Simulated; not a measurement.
# Er4Rh4, PBE: a self-consistent calculation at fixed positions

Program: an electronic-structure code (development build), plane waves with its own PAW datasets. The cell is strained, with displaced atoms. It was generated, and needn't be a real material.

## Input

Lengths are in Å, energies in eV and positions fractional. Keys for the starting density, mixing and convergence are left out.

```yaml
crystal:
  lattice:
    - [3.360844, 0.093944, -3.433429]
    - [0.092886, 6.853335, -0.095002]
    - [3.209938, -0.001058, 3.282523]
  atoms:
    - { symbol: Er, position: [0.98657, 0.992891, 0.011054], spin: 3.0 }
    - { symbol: Er, position: [0.99785, 0.502952, 0.989508], spin: 3.0 }
    - { symbol: Er, position: [0.511846, 0.970742, 0.476393], spin: 3.0 }
    - { symbol: Er, position: [0.516605, 0.470866, 0.53428], spin: 3.0 }
    - { symbol: Rh, position: [0.985715, 0.287856, 0.463222], spin: 1.0 }
    - { symbol: Rh, position: [0.958362, 0.746027, 0.536249], spin: 1.0 }
    - { symbol: Rh, position: [0.503223, 0.239461, 0.994187], spin: 1.0 }
    - { symbol: Rh, position: [0.46163, 0.765667, 0.931684], spin: 1.0 }
kpoints:
  mp_grid: { grid: [4, 3, 4], shift: [0.0, 0.5, 0.0] }
magnetization:
  spin_polarized: true
scf:
  occupations: { method: fermi_dirac }
hamiltonian:
  pseudopotentials: { kind: paw }
  xc: pbe
basis:
  ecutwfc: 420
```

## Result

- Free energy: -73964.7428 eV per cell, -9245.5928 eV per atom (its zero depends on the PAW datasets)
- Energy extrapolated to zero smearing: -73964.5295 eV per cell
- Valence electrons: 156
- k-points at the start of the run: 26
- Spin: collinear
- Total spin moment of the cell: about 10.9 μB

Electrons near each atom are the smooth valence density's integral over a sphere (radii in Å: Er 1.40, Rh 1.40). The spheres may overlap, only waves up to 11 Å⁻¹ are summed, and the values aren't ionic charges. The spin moments are the program's own, from other spheres that don't overlap.

| Atom | Electrons | Spin moment, μB |
|---|---|---|
| Er 1 | 20.13 | 2.65 |
| Er 2 | 20.19 | 2.67 |
| Er 3 | 20.23 | 2.66 |
| Er 4 | 20.25 | 2.67 |
| Rh 5 | 16.36 | 0.05 |
| Rh 6 | 16.40 | 0.05 |
| Rh 7 | 16.30 | 0.05 |
| Rh 8 | 16.40 | 0.06 |

Long-wave Fourier components of the smooth valence density, as the integral over the cell of the density times exp(-iG·r), in electrons:

| h k l | d, Å | Re | Im |
|---|---|---|---|
| 0 1 0 | 6.849 | -1.52 | 1.66 |
| 1 0 0 | 4.801 | -0.06 | 6.89 |
| 0 0 1 | 4.590 | -0.02 | 7.39 |
| 1 1 0 | 4.005 | -4.45 | 1.46 |
| 1 -1 0 | 3.861 | -6.64 | -1.35 |
| 0 1 1 | 3.813 | -4.41 | -7.48 |
| 0 1 -1 | 3.813 | 14.4 | 6.40 |
| 0 2 0 | 3.425 | 14.6 | 17.8 |
| 1 0 -1 | 3.354 | 16.1 | -1.16 |
| 1 0 1 | 3.282 | 17.3 | -13.7 |
| 1 1 -1 | 3.045 | 6.60 | 0.21 |
| 1 1 1 | 2.991 | 4.33 | 7.31 |
| 1 -1 -1 | 2.981 | -5.37 | -3.67 |
| 1 -1 1 | 2.929 | -0.62 | 2.13 |

This state isn't known to be the ground state. An open f shell has many self-consistent states, and a run often ends in a higher one.
